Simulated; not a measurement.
# Ir2Si2Sr, PBE0: a self-consistent calculation at fixed positions

Program: an electronic-structure code (development build), plane waves with its own PAW datasets. The cell is a known structure type with other elements put in, then strained and with its atoms displaced. It was generated, and needn't be a real material.

## Input

Lengths are in Å, energies in eV and positions fractional. Keys for the starting density, mixing and convergence are left out.

```yaml
crystal:
  lattice:
    - [0.00257, 4.114505, -0.003897]
    - [4.106281, 0.00257, -0.00457]
    - [2.06105, 2.064186, -5.97875]
  atoms:
    - { symbol: Ir, position: [0.727377, 0.292014, 0.491445], spin: 1.0 }
    - { symbol: Ir, position: [0.232288, 0.714906, 0.519798], spin: 1.0 }
    - { symbol: Si, position: [0.37019, 0.323917, 0.275231] }
    - { symbol: Si, position: [0.630823, 0.721323, 0.751761] }
    - { symbol: Sr, position: [0.993204, 0.022103, 0.017937] }
kpoints:
  mp_grid: { grid: [3, 3, 2], shift: [0, 0, 0] }
magnetization:
  spin_polarized: true
scf:
  occupations: { method: fermi_dirac, width: 0.0399 }
hamiltonian:
  pseudopotentials: { kind: paw }
  xc: pbe0
basis:
  ecutwfc: 420
```

## Result

The hybrid ran on the mesh above. Its free energy and density were then corrected to a 5×5×3 mesh, by adding the change that a PBE run showed between the two meshes.

- Free energy: -28690.9672 eV per cell, -5738.1934 eV per atom (its zero depends on the PAW datasets)
- Valence electrons: 52
- k-points at the start of the run: 10
- Spin: collinear, with every site's spin moment under 0.01 μB

Electrons near each atom are the smooth valence density's integral over a sphere (radii in Å: Ir 1.40, Si 1.40, Sr 1.40). The spheres may overlap, only waves up to 11 Å⁻¹ are summed, and the values aren't ionic charges.

| Atom | Electrons |
|---|---|
| Ir 1 | 16.09 |
| Ir 2 | 16.02 |
| Si 3 | 3.60 |
| Si 4 | 3.44 |
| Sr 5 | 8.04 |

Long-wave Fourier components of the smooth valence density, as its integral over the cell times exp(-iG·r), in electrons:

| h k l | d, Å | Re | Im |
|---|---|---|---|
| 0 0 1 | 5.974 | -22.1 | 0.19 |
| 1 0 1 | 3.893 | 6.06 | 0.04 |
| 1 0 0 | 3.888 | 3.10 | 0.21 |
| 0 1 1 | 3.886 | 6.17 | -0.94 |
| 0 1 0 | 3.881 | -1.06 | -0.55 |
| 0 0 2 | 2.987 | 21.7 | -2.01 |
| 1 1 1 | 2.908 | -13.0 | -2.71 |
| 1 -1 0 | 2.905 | -12.4 | -1.73 |
| 1 0 2 | 2.865 | 1.92 | -1.24 |
| 0 1 2 | 2.862 | 3.59 | -1.67 |
| 1 0 -1 | 2.859 | 4.22 | 0.53 |
| 0 1 -1 | 2.856 | 12.2 | -0.12 |
| 1 1 2 | 2.618 | 21.1 | -0.73 |
| 1 -1 -1 | 2.612 | 20.6 | 4.29 |

This state isn't known to be the ground state.
